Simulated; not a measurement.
# F8Se2Ba2, PBE: a self-consistent calculation at fixed positions

Program: an electronic-structure code (development build), plane waves with its own PAW datasets. The cell is a known structure type with other elements put in, then strained and with its atoms displaced. It was generated, and needn't be a real material.

## Input

Lengths are in Å, energies in eV and positions fractional. Keys for the starting density, mixing and convergence are left out.

```yaml
crystal:
  lattice:
    - [-6.305517, 0.014777, -0.030153]
    - [0.021694, 0.045299, 4.578715]
    - [-0.007622, 7.924032, 2.368051]
  atoms:
    - { symbol: F, position: [0.684323, 0.512153, 0.943133] }
    - { symbol: F, position: [0.162617, 0.521884, 0.047789] }
    - { symbol: Se, position: [0.983738, 0.551229, 0.808821] }
    - { symbol: Se, position: [0.484245, 0.467765, 0.155877] }
    - { symbol: F, position: [0.945013, 0.097733, 0.815038] }
    - { symbol: F, position: [0.491268, 0.951643, 0.13449] }
    - { symbol: F, position: [0.283527, 0.63649, 0.672294] }
    - { symbol: F, position: [0.776064, 0.325631, 0.338445] }
    - { symbol: F, position: [0.828816, 0.711051, 0.593522] }
    - { symbol: F, position: [0.271753, 0.310319, 0.374041] }
    - { symbol: Ba, position: [0.538562, 0.134192, 0.705506] }
    - { symbol: Ba, position: [0.078899, 0.855959, 0.306809] }
kpoints:
  mp_grid: { grid: [3, 4, 3], shift: [0.0, 0.5, 0.5] }
magnetization:
  spin_polarized: false
scf:
  occupations: { method: gaussian, width: 0.2826 }
  lower_state_search: "off"
hamiltonian:
  pseudopotentials: { kind: paw }
  xc: pbe
basis:
  ecutwfc: 420
```

## Result

- Free energy: -29307.3296 eV per cell, -2442.2775 eV per atom (its zero depends on the PAW datasets)
- Energy extrapolated to zero smearing: -29307.1943 eV per cell
- Valence electrons: 108
- k-points at the start of the run: 18
- Spin: not polarised

Electrons near each atom are the smooth valence density's integral over a sphere (radii in Å: F 0.96, Se 1.40, Ba 1.40). The spheres may overlap, only waves up to 11 Å⁻¹ are summed, and the values aren't ionic charges.

| Atom | Electrons |
|---|---|
| F 1 | 6.64 |
| F 2 | 6.63 |
| Se 3 | 14.86 |
| Se 4 | 14.69 |
| F 5 | 6.64 |
| F 6 | 6.61 |
| F 7 | 6.67 |
| F 8 | 6.62 |
| F 9 | 6.67 |
| F 10 | 6.68 |
| Ba 11 | 7.26 |
| Ba 12 | 7.29 |

Long-wave Fourier components of the smooth valence density, as its integral over the cell times exp(-iG·r), in electrons:

| h k l | d, Å | Re | Im |
|---|---|---|---|
| 0 0 1 | 7.900 | 11.4 | 2.26 |
| 1 0 0 | 6.305 | 1.70 | -0.05 |
| 1 0 1 | 4.940 | -15.1 | 22.0 |
| 1 0 -1 | 4.917 | 3.35 | -20.7 |
| 0 1 1 | 4.421 | -22.6 | -0.47 |
| 0 1 0 | 4.374 | -29.8 | 0.64 |
| 0 0 2 | 3.950 | -21.2 | -2.51 |
| 1 -1 -1 | 3.633 | -2.06 | 17.9 |
| 1 -1 0 | 3.612 | -4.45 | -7.07 |
| 1 1 1 | 3.606 | 0.26 | -17.7 |
| 1 1 0 | 3.576 | 0.71 | 11.8 |
| 0 1 2 | 3.490 | 12.5 | 4.11 |
| 0 1 -1 | 3.422 | -1.25 | 1.58 |
| 1 0 2 | 3.355 | -12.0 | 29.3 |

This state isn't known to be the ground state.
